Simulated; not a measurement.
# TiS2Li, a composed functional: a self-consistent calculation at fixed positions

Program: an electronic-structure code (development build), plane waves with its own PAW datasets. The cell is a slab in vacuum. It was generated, and needn't be a real material.

## Input

Lengths are in Å, energies in eV and positions fractional. Keys for the starting density, mixing and convergence are left out.

```yaml
crystal:
  lattice:
    - [3.348374, 0.0, 0.0]
    - [-1.758998, -2.857246, 0.0]
    - [0.0, 0.0, 21.11741467]
  atoms:
    - { symbol: Ti, position: [0.930885, 0.962321, 0.51903984] }
    - { symbol: S, position: [0.601454, 0.354427, 0.59748861] }
    - { symbol: S, position: [0.277563, 0.693007, 0.46475781] }
    - { symbol: Li, position: [0.969059, 0.969699, 0.40251139] }
kpoints:
  mp_grid: { grid: [6, 6, 1], shift: [0.5, 0.0, 0.0] }
magnetization:
  spin_polarized: true
scf:
  occupations: { method: fermi_dirac, width: 0.0246 }
hamiltonian:
  pseudopotentials: { kind: paw }
  xc: { exchange: { rpbe: 0.28, rpw86: 0.72 }, correlation: pbe }
efield:
  axis: 3
  dipole_correction: true
basis:
  ecutwfc: 420
```

## Result

- Free energy: -4551.4492 eV per cell, -1137.8623 eV per atom (its zero depends on the PAW datasets)
- Energy extrapolated to zero smearing: -4551.4471 eV per cell
- Valence electrons: 27
- k-points at the start of the run: 18
- Spin: collinear
- Total spin moment of the cell: about 0.3 μB

Electrons near each atom are the smooth valence density's integral over a sphere (radii in Å: Ti 1.40, S 1.32, Li 1.40). The spheres may overlap, only waves up to 11 Å⁻¹ are summed, and the values aren't ionic charges. The spin moments are the program's own, from other spheres that don't overlap.

| Atom | Electrons | Spin moment, μB |
|---|---|---|
| Ti 1 | 11.56 | 0.16 |
| S 2 | 5.24 | 0.01 |
| S 3 | 5.89 | 0.00 |
| Li 4 | 3.11 | 0.01 |

Long-wave Fourier components of the smooth valence density, as its integral over the cell times exp(-iG·r), in electrons:

| h k l | d, Å | Re | Im |
|---|---|---|---|
| 0 0 1 | 21.117 | -24.7 | 1.85 |
| 0 0 2 | 10.559 | 19.0 | -2.98 |
| 0 0 3 | 7.039 | -12.1 | 3.05 |
| 0 0 4 | 5.279 | 6.38 | -2.34 |
| 0 0 5 | 4.223 | -3.11 | 1.58 |
| 0 0 6 | 3.520 | 2.26 | -1.42 |
| 0 0 7 | 3.017 | -2.89 | 2.03 |
| 1 -1 0 | 2.926 | 6.68 | 0.21 |
| 1 -1 1 | 2.898 | -4.78 | -0.27 |
| 1 -1 -1 | 2.898 | -7.89 | -0.95 |
| 0 1 0 | 2.857 | 6.31 | 2.48 |
| 1 0 0 | 2.851 | 5.82 | 2.28 |
| 0 1 1 | 2.831 | -4.62 | -3.49 |
| 0 1 -1 | 2.831 | -7.79 | -1.83 |

This state isn't known to be the ground state.
